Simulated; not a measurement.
# MnO3La, PBE +U: a self-consistent calculation at fixed positions

Program: an electronic-structure code (development build), plane waves with its own PAW datasets. The cell is a known structure type with other elements put in, at an estimated volume. It was generated, and needn't be a real material.

## Input

Lengths are in Å, energies in eV and positions fractional. Keys for the starting density, mixing and convergence are left out.

```yaml
crystal:
  lattice:
    - [4.0588604, 0.0, 0.0]
    - [0.0, 4.0588604, 0.0]
    - [0.0, 0.0, 4.0588604]
  atoms:
    - { symbol: Mn, position: [0.0, 0.0, 0.0], spin: 4.0 }
    - { symbol: O, position: [0.5, 0.0, 0.0] }
    - { symbol: O, position: [0.0, 0.5, 0.0] }
    - { symbol: O, position: [0.0, 0.0, 0.5] }
    - { symbol: La, position: [0.5, 0.5, 0.5] }
kpoints:
  mp_grid: { grid: [5, 5, 5], shift: [0.0, 0.0, 0.0] }
magnetization:
  spin_polarized: true
scf:
  occupations: { method: fermi_dirac }
hamiltonian:
  pseudopotentials: { kind: paw }
  xc: pbe
  hubbard:
    projectors: all-electron-ortho-atomic
    sites: [{ species: Mn, l: d, u_eff: 5.64 }]
basis:
  ecutwfc: 420
```

## Result

- Free energy: -11853.8743 eV per cell, -2370.7749 eV per atom (its zero depends on the PAW datasets)
- Energy extrapolated to zero smearing: -11853.8590 eV per cell
- Valence electrons: 44
- k-points at the start of the run: 10
- Spin: collinear
- Total spin moment of the cell: about 4.0 μB

Electrons near each atom are the smooth valence density's integral over a sphere (radii in Å: Mn 1.40, O 0.95, La 1.40). The spheres may overlap, only waves up to 11 Å⁻¹ are summed, and the values aren't ionic charges. The spin moments are the program's own, from other spheres that don't overlap.

| Atom | Electrons | Spin moment, μB |
|---|---|---|
| Mn 1 | 14.79 | 3.70 |
| O 2 | 5.64 | -0.09 |
| O 3 | 5.64 | -0.09 |
| O 4 | 5.64 | -0.09 |
| La 5 | 8.00 | 0.02 |

Eigenvalues of the Hubbard occupation matrices (spin up; spin down):

- Mn 1 3d: 0.82 0.82 1.00 1.00 1.00; 0.05 0.05 0.05 0.15 0.15

Long-wave Fourier components of the smooth valence density, as its integral over the cell times exp(-iG·r), in electrons:

| h k l | d, Å | Re | Im |
|---|---|---|---|
| 0 0 1 | 4.059 | 11.1 | 0.00 |
| 0 1 0 | 4.059 | 11.1 | 0.00 |
| 1 0 0 | 4.059 | 11.1 | 0.00 |
| 0 1 1 | 2.870 | 9.24 | 0.00 |
| 0 1 -1 | 2.870 | 9.24 | 0.00 |
| 1 0 1 | 2.870 | 9.24 | 0.00 |
| 1 0 -1 | 2.870 | 9.24 | 0.00 |
| 1 1 0 | 2.870 | 9.24 | 0.00 |
| 1 -1 0 | 2.870 | 9.24 | 0.00 |
| 1 1 1 | 2.343 | -4.74 | 0.00 |
| 1 1 -1 | 2.343 | -4.74 | 0.00 |
| 1 -1 1 | 2.343 | -4.74 | 0.00 |
| 1 -1 -1 | 2.343 | -4.74 | 0.00 |
| 0 0 2 | 2.029 | 18.3 | 0.00 |

This state isn't known to be the ground state.
